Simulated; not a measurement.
# S6Tl6B2, BLYP: a self-consistent calculation at fixed positions

Program: an electronic-structure code (development build), plane waves with its own PAW datasets. The cell is a known structure type with other elements put in, then strained and with its atoms displaced. It was generated, and needn't be a real material.

## Input

Lengths are in Å, energies in eV and positions fractional. Keys for the starting density, mixing and convergence are left out.

```yaml
crystal:
  lattice:
    - [5.528072, 0.03244, -0.168308]
    - [0.05906, 9.907673, -0.059129]
    - [-1.108035, -0.045059, 6.651205]
  atoms:
    - { symbol: S, position: [0.693108, 0.246197, 0.462798] }
    - { symbol: S, position: [0.289051, 0.765028, 0.53198] }
    - { symbol: S, position: [0.230368, 0.102101, 0.121038] }
    - { symbol: S, position: [0.723002, 0.582458, 0.828713] }
    - { symbol: S, position: [0.721782, 0.896987, 0.813452] }
    - { symbol: S, position: [0.219752, 0.409817, 0.165653] }
    - { symbol: Tl, position: [0.738107, 0.55806, 0.324198] }
    - { symbol: Tl, position: [0.247352, 0.057554, 0.680855] }
    - { symbol: Tl, position: [0.242616, 0.450746, 0.661443] }
    - { symbol: Tl, position: [0.733403, 0.964135, 0.375587] }
    - { symbol: Tl, position: [0.795828, 0.243106, 0.964625] }
    - { symbol: Tl, position: [0.230837, 0.746549, 0.004681] }
    - { symbol: B, position: [0.399342, 0.274312, 0.254233] }
    - { symbol: B, position: [0.587741, 0.724517, 0.770885] }
kpoints:
  mp_grid: { grid: [4, 2, 3], shift: [0.0, 0.5, 0.5] }
magnetization:
  spin_polarized: false
scf:
  occupations: { method: cold, width: 0.0277 }
  lower_state_search: "off"
hamiltonian:
  pseudopotentials: { kind: paw }
  xc: blyp
basis:
  ecutwfc: 420
```

## Result

- Free energy: -74588.9774 eV per cell, -5327.7841 eV per atom (its zero depends on the PAW datasets)
- Energy extrapolated to zero smearing: -74588.9774 eV per cell
- Valence electrons: 120
- k-points at the start of the run: 12
- Spin: not polarised

Electrons near each atom are the smooth valence density's integral over a sphere (radii in Å: S 1.32, Tl 1.40, B 1.15). The spheres may overlap, only waves up to 11 Å⁻¹ are summed, and the values aren't ionic charges.

| Atom | Electrons |
|---|---|
| S 1 | 5.33 |
| S 2 | 5.23 |
| S 3 | 5.30 |
| S 4 | 5.70 |
| S 5 | 5.41 |
| S 6 | 5.58 |
| Tl 7 | 11.14 |
| Tl 8 | 11.19 |
| Tl 9 | 11.16 |
| Tl 10 | 11.18 |
| Tl 11 | 11.20 |
| Tl 12 | 11.16 |
| B 13 | 3.07 |
| B 14 | 3.38 |

Long-wave Fourier components of the smooth valence density, as the integral over the cell of the density times exp(-iG·r), in electrons:

| h k l | d, Å | Re | Im |
|---|---|---|---|
| 0 1 0 | 9.907 | -0.19 | -1.15 |
| 0 0 1 | 6.614 | -0.57 | 4.94 |
| 0 1 -1 | 5.530 | 0.08 | -3.48 |
| 0 1 1 | 5.472 | -3.63 | 2.05 |
| 1 0 0 | 5.425 | -3.77 | -0.81 |
| 0 2 0 | 4.953 | 5.73 | -3.56 |
| 1 1 0 | 4.778 | 3.03 | -2.79 |
| 1 -1 0 | 4.739 | -3.62 | 4.18 |
| 1 0 -1 | 4.662 | -8.09 | -3.76 |
| 1 1 -1 | 4.245 | 7.48 | -6.61 |
| 1 -1 -1 | 4.192 | -6.28 | -1.11 |
| 0 2 -1 | 3.987 | -21.7 | -2.64 |
| 0 2 1 | 3.943 | -22.7 | -3.56 |
| 1 0 1 | 3.845 | 20.0 | -3.16 |

This state isn't known to be the ground state.
